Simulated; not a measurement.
# Ga3Mg3Ce3, a composed functional: a self-consistent calculation at fixed positions

Program: an electronic-structure code (development build), plane waves with its own PAW datasets. The cell is strained, with displaced atoms. It was generated, and needn't be a real material.

## Input

Lengths are in Å, energies in eV and positions fractional. Keys for the starting density, mixing and convergence are left out.

```yaml
crystal:
  lattice:
    - [3.670596, 6.788963, 0.140458]
    - [-3.694192, 6.802586, -0.010422]
    - [0.091166, 0.045363, 4.618723]
  atoms:
    - { symbol: Ga, position: [0.994816, 0.008842, 0.990013] }
    - { symbol: Ga, position: [0.311641, 0.331471, 0.512111] }
    - { symbol: Ga, position: [0.674179, 0.658386, 0.523806] }
    - { symbol: Mg, position: [0.791538, 0.217319, 0.530411] }
    - { symbol: Mg, position: [0.259646, 0.999353, 0.485712] }
    - { symbol: Mg, position: [0.994911, 0.766209, 0.491902] }
    - { symbol: Ce, position: [0.424492, 0.580335, 0.970588] }
    - { symbol: Ce, position: [0.569371, 0.972867, 0.013899] }
    - { symbol: Ce, position: [0.001447, 0.412139, 0.987846] }
kpoints:
  mp_grid: { grid: [3, 3, 4], shift: [0.5, 0.0, 0.0] }
magnetization:
  spin_polarized: false
scf:
  occupations: { method: fermi_dirac }
  lower_state_search: "off"
hamiltonian:
  pseudopotentials: { kind: paw }
  xc: { exchange: { rpbe: 0.89, rpw86: 0.11 }, correlation: lda }
basis:
  ecutwfc: 420
```

## Result

- Free energy: -37269.2983 eV per cell, -4141.0331 eV per atom (its zero depends on the PAW datasets)
- Energy extrapolated to zero smearing: -37268.8694 eV per cell
- Valence electrons: 105
- k-points at the start of the run: 19
- Spin: not polarised

Electrons near each atom are the smooth valence density's integral over a sphere (radii in Å: Ga 1.40, Mg 1.40, Ce 1.40). The spheres may overlap, only waves up to 11 Å⁻¹ are summed, and the values aren't ionic charges.

| Atom | Electrons |
|---|---|
| Ga 1 | 12.05 |
| Ga 2 | 12.04 |
| Ga 3 | 12.11 |
| Mg 4 | 8.95 |
| Mg 5 | 8.97 |
| Mg 6 | 8.90 |
| Ce 7 | 9.32 |
| Ce 8 | 9.35 |
| Ce 9 | 9.37 |

Long-wave Fourier components of the smooth valence density, as its integral over the cell times exp(-iG·r), in electrons:

| h k l | d, Å | Re | Im |
|---|---|---|---|
| 1 1 0 | 6.795 | -0.22 | -4.62 |
| 0 1 0 | 6.483 | 4.32 | 0.34 |
| 1 0 0 | 6.461 | 5.19 | -0.47 |
| 0 0 1 | 4.615 | -12.9 | 4.97 |
| 1 2 0 | 3.865 | 14.9 | -3.17 |
| 1 1 1 | 3.853 | 9.56 | 1.34 |
| 2 1 0 | 3.851 | 19.2 | 8.61 |
| 1 0 1 | 3.837 | 2.47 | 0.26 |
| 0 1 -1 | 3.807 | 4.92 | 3.39 |
| 1 1 -1 | 3.784 | 7.65 | -3.05 |
| 0 1 1 | 3.714 | 7.06 | -2.64 |
| 1 -1 0 | 3.680 | 17.2 | 1.14 |
| 1 0 -1 | 3.679 | 6.55 | 1.00 |
| 2 2 0 | 3.397 | 7.96 | 1.30 |

This state isn't known to be the ground state.
